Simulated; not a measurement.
# NaCrS2, a composed functional: a self-consistent calculation at fixed positions

Program: an electronic-structure code (development build), plane waves with its own PAW datasets. The cell is strained, with displaced atoms. It was generated, and needn't be a real material.

## Input

Lengths are in Å, energies in eV and positions fractional. Keys for the starting density, mixing and convergence are left out.

```yaml
crystal:
  lattice:
    - [3.632273, -0.002073, -0.000516]
    - [-1.817932, 3.145981, 0.0027]
    - [-1.817672, 1.05447, 6.592957]
  atoms:
    - { symbol: Na, position: [0.504544, 0.504311, 0.507117] }
    - { symbol: Cr, position: [0.994044, 0.008923, 0.994436] }
    - { symbol: S, position: [0.2669, 0.727669, 0.79456] }
    - { symbol: S, position: [0.734062, 0.267292, 0.196627] }
kpoints:
  mp_grid: { grid: [4, 4, 2], shift: [0, 0, 0] }
magnetization:
  spin_polarized: false
scf:
  occupations: { method: fermi_dirac }
hamiltonian:
  pseudopotentials: { kind: paw }
  xc:
    exchange: hjs_pbesol
    correlation: pbesol
    exx: { coeff: 0.231, omega: 0.24 }
basis:
  ecutwfc: 420
```

## Result

The hybrid ran on the mesh above. Its free energy and density were then corrected to a 6×6×3 mesh, by adding the change that a PBEsol run showed between the two meshes.

- Free energy: -6616.4133 eV per cell, -1654.1033 eV per atom (its zero depends on the PAW datasets)
- Valence electrons: 35
- k-points at the start of the run: 20
- Spin: not polarised

Electrons near each atom are the smooth valence density's integral over a sphere (radii in Å: Na 1.40, Cr 1.40, S 1.32). The spheres may overlap, only waves up to 11 Å⁻¹ are summed, and the values aren't ionic charges.

| Atom | Electrons |
|---|---|
| Na 1 | 8.28 |
| Cr 2 | 13.16 |
| S 3 | 5.37 |
| S 4 | 5.34 |

Long-wave Fourier components of the smooth valence density, as the integral over the cell of the density times exp(-iG·r), in electrons:

| h k l | d, Å | Re | Im |
|---|---|---|---|
| 0 0 1 | 6.592 | 7.52 | 0.89 |
| 0 0 2 | 3.296 | 11.6 | -0.22 |
| 1 -1 -1 | 3.108 | 2.31 | 0.29 |
| 1 0 0 | 3.105 | 2.14 | 0.54 |
| 0 1 0 | 3.105 | 2.01 | -0.35 |
| 0 1 1 | 2.998 | 10.7 | -0.92 |
| 1 -1 0 | 2.998 | 10.8 | 0.97 |
| 1 0 -1 | 2.996 | 10.7 | 0.30 |
| 1 -1 -2 | 2.656 | 18.6 | 0.48 |
| 1 0 1 | 2.654 | 18.5 | 0.25 |
| 0 1 -1 | 2.652 | 18.5 | -0.71 |
| 0 1 2 | 2.463 | 0.37 | 0.69 |
| 1 -1 1 | 2.461 | 0.25 | 1.32 |
| 1 0 -2 | 2.461 | 0.27 | -0.52 |

This state isn't known to be the ground state. Spin polarisation was switched off, and a magnetic state may lie much lower.
